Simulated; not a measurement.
# CaSe, r2SCAN: a self-consistent calculation at fixed positions

Program: an electronic-structure code (development build), plane waves with its own PAW datasets. The cell matches entry 1010880 of the Crystallography Open Database, at 1.039 times its volume per atom.

## Input

Lengths are in Å, energies in eV and positions fractional. Keys for the starting density, mixing and convergence are left out.

```yaml
crystal:
  lattice:
    - [0.0, 2.994091, 2.994091]
    - [2.994091, 0.0, 2.994091]
    - [2.994091, 2.994091, 0.0]
  atoms:
    - { symbol: Ca, position: [0.0, 0.0, 0.0] }
    - { symbol: Se, position: [0.5, 0.5, 0.5] }
kpoints:
  mp_grid: { grid: [5, 5, 5], shift: [0.0, 0.0, 0.0] }
magnetization:
  spin_polarized: false
scf:
  occupations: { method: fermi_dirac, width: 0.0192 }
  lower_state_search: "off"
hamiltonian:
  pseudopotentials: { kind: paw }
  xc: r2scan
basis:
  ecutwfc: 500
```

## Result

- Free energy: -7304.4406 eV per cell, -3652.2203 eV per atom (its zero depends on the PAW datasets)
- Energy extrapolated to zero smearing: -7304.4406 eV per cell
- Valence electrons: 26
- k-points at the start of the run: 10
- Spin: not polarised

Electrons near each atom are the smooth valence density's integral over a sphere (radii in Å: Ca 1.40, Se 1.40). The spheres may overlap, only waves up to 11 Å⁻¹ are summed, and the values aren't ionic charges.

| Atom | Electrons |
|---|---|
| Ca 1 | 8.36 |
| Se 2 | 15.19 |

Long-wave Fourier components of the smooth valence density, as its integral over the cell times exp(-iG·r), in electrons:

| h k l | d, Å | Re | Im |
|---|---|---|---|
| 0 0 1 | 3.457 | -5.75 | 0.00 |
| 0 1 0 | 3.457 | -5.75 | 0.00 |
| 1 0 0 | 3.457 | -5.75 | 0.00 |
| 1 1 1 | 3.457 | -5.75 | 0.00 |
| 0 1 1 | 2.994 | 16.5 | 0.00 |
| 1 0 1 | 2.994 | 16.5 | 0.00 |
| 1 1 0 | 2.994 | 16.5 | 0.00 |
| 0 1 -1 | 2.117 | 12.1 | 0.00 |
| 1 0 -1 | 2.117 | 12.1 | 0.00 |
| 1 1 2 | 2.117 | 12.1 | 0.00 |
| 1 2 1 | 2.117 | 12.1 | 0.00 |
| 1 -1 0 | 2.117 | 12.1 | 0.00 |
| 2 1 1 | 2.117 | 12.1 | 0.00 |
| 0 1 2 | 1.806 | -3.87 | 0.00 |

This state isn't known to be the ground state.
